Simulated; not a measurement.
# CaZn2Sb2, revPBE: a self-consistent calculation at fixed positions

Program: an electronic-structure code (development build), plane waves with its own PAW datasets. The cell is a known structure type with other elements put in, at an estimated volume. It was generated, and needn't be a real material.

## Input

Lengths are in Å, energies in eV and positions fractional. Keys for the starting density, mixing and convergence are left out.

```yaml
crystal:
  lattice:
    - [4.573453, 0.0, 0.0]
    - [-2.286726, 3.960728, 0.0]
    - [0.0, 0.0, 7.439221]
  atoms:
    - { symbol: Ca, position: [0.0, 0.0, 0.0] }
    - { symbol: Zn, position: [0.3333, 0.6667, 0.6315] }
    - { symbol: Zn, position: [0.6667, 0.3333, 0.3685] }
    - { symbol: Sb, position: [0.3333, 0.6667, 0.246] }
    - { symbol: Sb, position: [0.6667, 0.3333, 0.754] }
kpoints:
  mp_grid: { grid: [5, 5, 3], shift: [0.0, 0.0, 0.5] }
magnetization:
  spin_polarized: false
scf:
  occupations: { method: fermi_dirac, width: 0.0208 }
  lower_state_search: "off"
hamiltonian:
  pseudopotentials: { kind: paw }
  xc: revpbe
basis:
  ecutwfc: 420
```

## Result

- Free energy: -21449.2920 eV per cell, -4289.8584 eV per atom (its zero depends on the PAW datasets)
- Energy extrapolated to zero smearing: -21449.2911 eV per cell
- Valence electrons: 64
- k-points at the start of the run: 24
- Spin: not polarised

Electrons near each atom are the smooth valence density's integral over a sphere (radii in Å: Ca 1.40, Zn 1.40, Sb 1.40). The spheres may overlap, only waves up to 11 Å⁻¹ are summed, and the values aren't ionic charges.

| Atom | Electrons |
|---|---|
| Ca 1 | 8.44 |
| Zn 2 | 11.05 |
| Zn 3 | 11.05 |
| Sb 4 | 13.19 |
| Sb 5 | 13.19 |

Long-wave Fourier components of the smooth valence density, as its integral over the cell times exp(-iG·r), in electrons:

| h k l | d, Å | Re | Im |
|---|---|---|---|
| 0 0 1 | 7.439 | -5.67 | 0.00 |
| 0 1 0 | 3.961 | -13.7 | 0.00 |
| 1 0 0 | 3.961 | -13.7 | 0.00 |
| 1 -1 0 | 3.961 | -13.7 | 0.00 |
| 0 0 2 | 3.720 | -15.8 | 0.00 |
| 0 1 1 | 3.496 | 17.9 | 0.00 |
| 0 1 -1 | 3.496 | 6.33 | 0.00 |
| 1 0 1 | 3.496 | 6.33 | 0.00 |
| 1 0 -1 | 3.496 | 17.9 | 0.00 |
| 1 -1 1 | 3.496 | 17.9 | 0.00 |
| 1 -1 -1 | 3.496 | 6.34 | 0.00 |
| 0 1 2 | 2.711 | 28.3 | 0.00 |
| 0 1 -2 | 2.711 | -0.51 | 0.00 |
| 1 0 2 | 2.711 | -0.51 | 0.00 |

This state isn't known to be the ground state.
